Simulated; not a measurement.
# Se4Nb2Na2, r2SCANh: a self-consistent calculation at fixed positions

Program: an electronic-structure code (development build), plane waves with its own PAW datasets. The cell is a crystal's, with a point defect. It was generated, and needn't be a real material.

## Input

Lengths are in Å, energies in eV and positions fractional. Keys for the starting density, mixing and convergence are left out.

```yaml
crystal:
  lattice:
    - [1.684366, 3.136271, 0.048759]
    - [-1.690763, 3.139964, 0.011247]
    - [0.165827, 0.153148, 15.789647]
  atoms:
    - { symbol: Se, position: [0.347156, 0.311484, 0.136537] }
    - { symbol: Se, position: [0.693655, 0.690254, 0.636534] }
    - { symbol: Se, position: [0.396857, 0.320134, 0.365431] }
    - { symbol: Se, position: [0.649348, 0.665253, 0.860267] }
    - { symbol: Nb, position: [0.002567, 0.00148, 0.238115] }
    - { symbol: Na, position: [0.017258, 0.022601, 0.738289] }
    - { symbol: Nb, position: [0.993368, 0.019604, 0.994357] }
    - { symbol: Na, position: [0.983766, 0.03368, 0.50048] }
kpoints:
  mp_grid: { grid: [4, 4, 1], shift: [0, 0, 0] }
magnetization:
  spin_polarized: false
scf:
  occupations: { method: fermi_dirac }
hamiltonian:
  pseudopotentials: { kind: paw }
  xc: r2scanh
basis:
  ecutwfc: 500
```

## Result

The hybrid ran on the mesh above. Its free energy and density were then corrected to a 6×6×2 mesh, by adding the change that an r2SCAN run showed between the two meshes.

- Free energy: -34019.3429 eV per cell, -4252.4179 eV per atom (its zero depends on the PAW datasets)
- Valence electrons: 108
- k-points at the start of the run: 10
- Spin: not polarised

Electrons near each atom are the smooth valence density's integral over a sphere (radii in Å: Se 1.40, Nb 1.40, Na 1.40). The spheres may overlap, only waves up to 11 Å⁻¹ are summed, and the values aren't ionic charges.

| Atom | Electrons |
|---|---|
| Se 1 | 15.30 |
| Se 2 | 15.00 |
| Se 3 | 15.07 |
| Se 4 | 15.00 |
| Nb 5 | 11.19 |
| Na 6 | 8.63 |
| Nb 7 | 10.87 |
| Na 8 | 8.30 |

Long-wave Fourier components of the smooth valence density, as the integral over the cell of the density times exp(-iG·r), in electrons:

| h k l | d, Å | Re | Im |
|---|---|---|---|
| 0 0 1 | 15.785 | 3.65 | -2.91 |
| 0 0 2 | 7.892 | -8.77 | -2.25 |
| 0 0 3 | 5.261 | 1.17 | 2.44 |
| 0 0 4 | 3.946 | -17.3 | 5.49 |
| 0 0 5 | 3.157 | 2.13 | 0.46 |
| 1 1 0 | 3.138 | 6.13 | -0.63 |
| 1 1 1 | 3.089 | 30.5 | -6.01 |
| 1 1 -1 | 3.066 | -29.7 | 0.89 |
| 0 1 0 | 2.975 | 7.96 | -3.49 |
| 1 0 0 | 2.969 | 1.27 | 3.78 |
| 1 1 2 | 2.935 | 4.11 | 6.67 |
| 1 0 1 | 2.933 | -25.3 | 0.81 |
| 0 1 -1 | 2.929 | 27.9 | 0.36 |
| 0 1 1 | 2.918 | -29.1 | -0.40 |

This state isn't known to be the ground state.
